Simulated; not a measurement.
# O6Ge2Cu2, PBE: a self-consistent calculation at fixed positions

Program: an electronic-structure code (development build), plane waves with its own PAW datasets. The cell matches entry 1528527 of the Crystallography Open Database, at 0.990 times its volume per atom.

## Input

Lengths are in Å, energies in eV and positions fractional. Keys for the starting density, mixing and convergence are left out.

```yaml
crystal:
  lattice:
    - [4.784561, 0.0, 0.0]
    - [0.0, 8.4726601, 0.0]
    - [0.0, 0.0, 2.92057578]
  atoms:
    - { symbol: O, position: [0.807, 0.153, 0.5] }
    - { symbol: O, position: [0.193, 0.653, 0.5] }
    - { symbol: O, position: [0.302, 0.0, 0.0] }
    - { symbol: O, position: [0.698, 0.5, 0.0] }
    - { symbol: Ge, position: [0.08, 0.0, 0.5] }
    - { symbol: Ge, position: [0.92, 0.5, 0.5] }
    - { symbol: Cu, position: [0.5, 0.25, 0.0] }
    - { symbol: Cu, position: [0.5, 0.75, 0.0] }
    - { symbol: O, position: [0.807, 0.847, 0.5] }
    - { symbol: O, position: [0.193, 0.347, 0.5] }
kpoints:
  mp_grid: { grid: [4, 2, 6], shift: [0.0, 0.5, 0.5] }
magnetization:
  spin_polarized: true
scf:
  occupations: { method: fermi_dirac }
hamiltonian:
  pseudopotentials: { kind: paw }
  xc: pbe
basis:
  ecutwfc: 420
```

## Result

- Free energy: -25237.0977 eV per cell, -2523.7098 eV per atom (its zero depends on the PAW datasets)
- Energy extrapolated to zero smearing: -25237.0135 eV per cell
- Valence electrons: 102
- k-points at the start of the run: 9
- Spin: collinear
- Total spin moment of the cell: about -1.9 μB

Electrons near each atom are the smooth valence density's integral over a sphere (radii in Å: O 0.95, Ge 1.40, Cu 1.40). The spheres may overlap, only waves up to 11 Å⁻¹ are summed, and the values aren't ionic charges. The spin moments are the program's own, from other spheres that don't overlap.

| Atom | Electrons | Spin moment, μB |
|---|---|---|
| O 1 | 5.56 | -0.27 |
| O 2 | 5.56 | -0.27 |
| O 3 | 5.74 | 0.00 |
| O 4 | 5.74 | 0.00 |
| Ge 5 | 14.26 | 0.00 |
| Ge 6 | 14.26 | 0.00 |
| Cu 7 | 18.17 | -0.36 |
| Cu 8 | 18.17 | -0.36 |
| O 9 | 5.56 | -0.27 |
| O 10 | 5.56 | -0.27 |

Long-wave Fourier components of the smooth valence density, as its integral over the cell times exp(-iG·r), in electrons:

| h k l | d, Å | Re | Im |
|---|---|---|---|
| 1 0 0 | 4.785 | -9.17 | 0.00 |
| 0 2 0 | 4.236 | -7.39 | 0.00 |
| 1 1 0 | 4.166 | 0.00 | -9.00 |
| 1 -1 0 | 4.166 | 0.00 | -9.00 |
| 1 2 0 | 3.172 | 41.4 | 0.00 |
| 1 -2 0 | 3.172 | 41.4 | 0.00 |
| 0 0 1 | 2.921 | 1.39 | 0.00 |
| 1 0 1 | 2.493 | -49.4 | 0.00 |
| 1 0 -1 | 2.493 | -49.4 | 0.00 |
| 1 3 0 | 2.432 | 0.00 | -28.8 |
| 1 -3 0 | 2.432 | 0.00 | -28.8 |
| 0 2 1 | 2.405 | -30.1 | 0.00 |
| 0 2 -1 | 2.405 | -30.1 | 0.00 |
| 2 0 0 | 2.392 | 17.7 | 0.00 |

This state isn't known to be the ground state.
